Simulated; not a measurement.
# O16Ta2Rb6, r2SCAN: a self-consistent calculation at fixed positions

Program: an electronic-structure code (development build), plane waves with its own PAW datasets. The cell is a slab in vacuum. It was generated, and needn't be a real material.

## Input

Lengths are in Å, energies in eV and positions fractional. Keys for the starting density, mixing and convergence are left out.

```yaml
crystal:
  lattice:
    - [6.420897, 0.0, 0.0]
    - [-2.46463, -5.92841, 0.0]
    - [0.0, 0.0, 19.630384]
  atoms:
    - { symbol: O, position: [0.112205, 0.159871, 0.15034] }
    - { symbol: O, position: [0.661513, 0.573739, 0.424613] }
    - { symbol: O, position: [0.627119, 0.172826, 0.037388] }
    - { symbol: O, position: [0.154699, 0.530976, 0.30608] }
    - { symbol: O, position: [0.96302, 0.771527, 0.065557] }
    - { symbol: O, position: [0.494217, 0.181996, 0.349783] }
    - { symbol: O, position: [0.54635, 0.725472, 0.229497] }
    - { symbol: O, position: [0.137511, 0.134771, 0.505405] }
    - { symbol: Ta, position: [0.941317, 0.098071, 0.055623] }
    - { symbol: Ta, position: [0.460238, 0.48581, 0.310862] }
    - { symbol: Rb, position: [0.1959, 0.792758, 0.18807] }
    - { symbol: Rb, position: [0.763448, 0.229391, 0.465055] }
    - { symbol: O, position: [0.073035, 0.3493, 0.134081] }
    - { symbol: O, position: [0.645884, 0.759825, 0.403954] }
    - { symbol: O, position: [0.561913, 0.994092, 0.098468] }
    - { symbol: O, position: [0.124688, 0.408441, 0.358689] }
    - { symbol: O, position: [0.856999, 0.77399, 0.010224] }
    - { symbol: O, position: [0.403803, 0.184311, 0.284849] }
    - { symbol: O, position: [0.754325, 0.649449, 0.249605] }
    - { symbol: O, position: [0.316105, 0.099758, 0.527221] }
    - { symbol: Rb, position: [0.580058, 0.447916, 0.121056] }
    - { symbol: Rb, position: [0.10831, 0.854302, 0.397078] }
    - { symbol: Rb, position: [0.824587, 0.165776, 0.252655] }
    - { symbol: Rb, position: [0.394617, 0.58832, 0.533498] }
kpoints:
  mp_grid: { grid: [3, 3, 1], shift: [0.0, 0.0, 0.0] }
magnetization:
  spin_polarized: false
scf:
  occupations: { method: fermi_dirac }
  lower_state_search: "off"
hamiltonian:
  pseudopotentials: { kind: paw }
  xc: r2scan
basis:
  ecutwfc: 500
```

## Result

- Free energy: -48634.5003 eV per cell, -2026.4375 eV per atom (its zero depends on the PAW datasets)
- Energy extrapolated to zero smearing: -48634.3306 eV per cell
- Valence electrons: 176
- k-points at the start of the run: 5
- Spin: not polarised

Electrons near each atom are the smooth valence density's integral over a sphere (radii in Å: O 0.95, Ta 1.40, Rb 1.40). The spheres may overlap, only waves up to 11 Å⁻¹ are summed, and the values aren't ionic charges.

| Atom | Electrons |
|---|---|
| O 1 | 5.84 |
| O 2 | 5.94 |
| O 3 | 5.51 |
| O 4 | 6.06 |
| O 5 | 5.97 |
| O 6 | 5.77 |
| O 7 | 5.55 |
| O 8 | 5.82 |
| Ta 9 | 10.92 |
| Ta 10 | 11.29 |
| Rb 11 | 7.50 |
| Rb 12 | 7.47 |
| O 13 | 5.83 |
| O 14 | 5.92 |
| O 15 | 5.47 |
| O 16 | 6.03 |
| O 17 | 5.95 |
| O 18 | 5.87 |
| O 19 | 5.53 |
| O 20 | 5.80 |
| Rb 21 | 7.52 |
| Rb 22 | 7.50 |
| Rb 23 | 7.51 |
| Rb 24 | 7.46 |

Long-wave Fourier components of the smooth valence density, as the integral over the cell of the density times exp(-iG·r), in electrons:

| h k l | d, Å | Re | Im |
|---|---|---|---|
| 0 0 1 | 19.630 | -9.68 | -99.1 |
| 0 0 2 | 9.815 | 11.3 | -5.52 |
| 0 0 3 | 6.543 | 1.28 | -22.0 |
| 1 0 0 | 5.929 | -4.81 | 3.28 |
| 0 1 0 | 5.928 | -0.23 | -10.6 |
| 1 0 1 | 5.676 | 21.2 | 24.8 |
| 1 0 -1 | 5.676 | 17.9 | 13.3 |
| 0 1 1 | 5.675 | 11.7 | 11.4 |
| 0 1 -1 | 5.675 | 19.9 | -7.59 |
| 1 -1 0 | 5.341 | 23.0 | 2.98 |
| 1 -1 1 | 5.154 | -0.61 | -6.78 |
| 1 -1 -1 | 5.154 | -8.06 | 11.5 |
| 1 0 2 | 5.075 | 12.1 | -1.96 |
| 1 0 -2 | 5.075 | 11.8 | 22.4 |

This state isn't known to be the ground state.
